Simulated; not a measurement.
# Rh2Sn4, PBE +U: a self-consistent calculation at fixed positions

Program: an electronic-structure code (development build), plane waves with its own PAW datasets. The cell matches entry 1539290 of the Crystallography Open Database, at 1.030 times its volume per atom.

## Input

Lengths are in Å, energies in eV and positions fractional. Keys for the starting density, mixing and convergence are left out.

```yaml
crystal:
  lattice:
    - [-3.230542, 3.230542, 2.84932]
    - [3.230542, -3.230542, 2.84932]
    - [3.230542, 3.230542, -2.84932]
  atoms:
    - { symbol: Rh, position: [0.25, 0.25, 0.0], spin: 1, spin_axis: [0.48406, -0.71852, 0.49942] }
    - { symbol: Rh, position: [0.75, 0.75, 0.0], spin: 1, spin_axis: [0.66936, -0.56862, -0.47815] }
    - { symbol: Sn, position: [0.66, 0.16, 0.82] }
    - { symbol: Sn, position: [0.16, 0.34, 0.5] }
    - { symbol: Sn, position: [0.34, 0.84, 0.18] }
    - { symbol: Sn, position: [0.84, 0.66, 0.5] }
kpoints:
  mp_grid: { grid: [4, 4, 4], shift: [0.0, 0.0, 0.0] }
magnetization:
  noncollinear: true
  spin_orbit: false
scf:
  occupations: { method: fermi_dirac }
hamiltonian:
  pseudopotentials: { kind: paw }
  xc: pbe
  hubbard:
    projectors: all-electron-ortho-atomic
    sites: [{ species: Rh, l: d, u_eff: 0.7 }]
basis:
  ecutwfc: 420
```

## Result

- Free energy: -36904.0002 eV per cell, -6150.6667 eV per atom (its zero depends on the PAW datasets)
- Energy extrapolated to zero smearing: -36903.9562 eV per cell
- Valence electrons: 90
- k-points at the start of the run: 64
- Spin: spinor wavefunctions, with every site's spin moment under 0.01 μB

Electrons near each atom are the smooth valence density's integral over a sphere (radii in Å: Rh 1.40, Sn 1.40). The spheres may overlap, only waves up to 11 Å⁻¹ are summed, and the values aren't ionic charges.

| Atom | Electrons |
|---|---|
| Rh 1 | 16.37 |
| Rh 2 | 16.37 |
| Sn 3 | 12.28 |
| Sn 4 | 12.28 |
| Sn 5 | 12.28 |
| Sn 6 | 12.28 |

Eigenvalues of the Hubbard occupation matrices (spin and orbital together):

- Rh 1 4d: 0.83 0.84 0.84 0.84 0.86 0.86 0.86 0.86 0.86 0.86
- Rh 2 4d: 0.83 0.84 0.84 0.84 0.86 0.86 0.86 0.86 0.86 0.86

Long-wave Fourier components of the smooth valence density, as its integral over the cell times exp(-iG·r), in electrons:

| h k l | d, Å | Re | Im |
|---|---|---|---|
| 0 0 1 | 4.569 | 15.3 | 0.00 |
| 1 -1 0 | 4.569 | 15.3 | 0.00 |
| 1 -1 1 | 3.231 | 8.15 | 0.00 |
| 1 -1 -1 | 3.231 | 8.15 | 0.00 |
| 1 1 -1 | 2.849 | 10.5 | 0.00 |
| 2 -1 0 | 2.577 | 21.5 | 0.00 |
| 0 1 1 | 2.577 | 21.5 | 0.00 |
| 0 1 -2 | 2.577 | -21.5 | 0.00 |
| 1 0 1 | 2.577 | -21.5 | 0.00 |
| 1 0 -2 | 2.577 | 21.5 | 0.00 |
| 1 -2 0 | 2.577 | -21.5 | 0.00 |
| 1 -2 1 | 2.577 | 21.5 | 0.00 |
| 2 -1 -1 | 2.577 | -21.5 | 0.00 |
| 0 2 -1 | 2.418 | -24.9 | 0.00 |

This state isn't known to be the ground state.
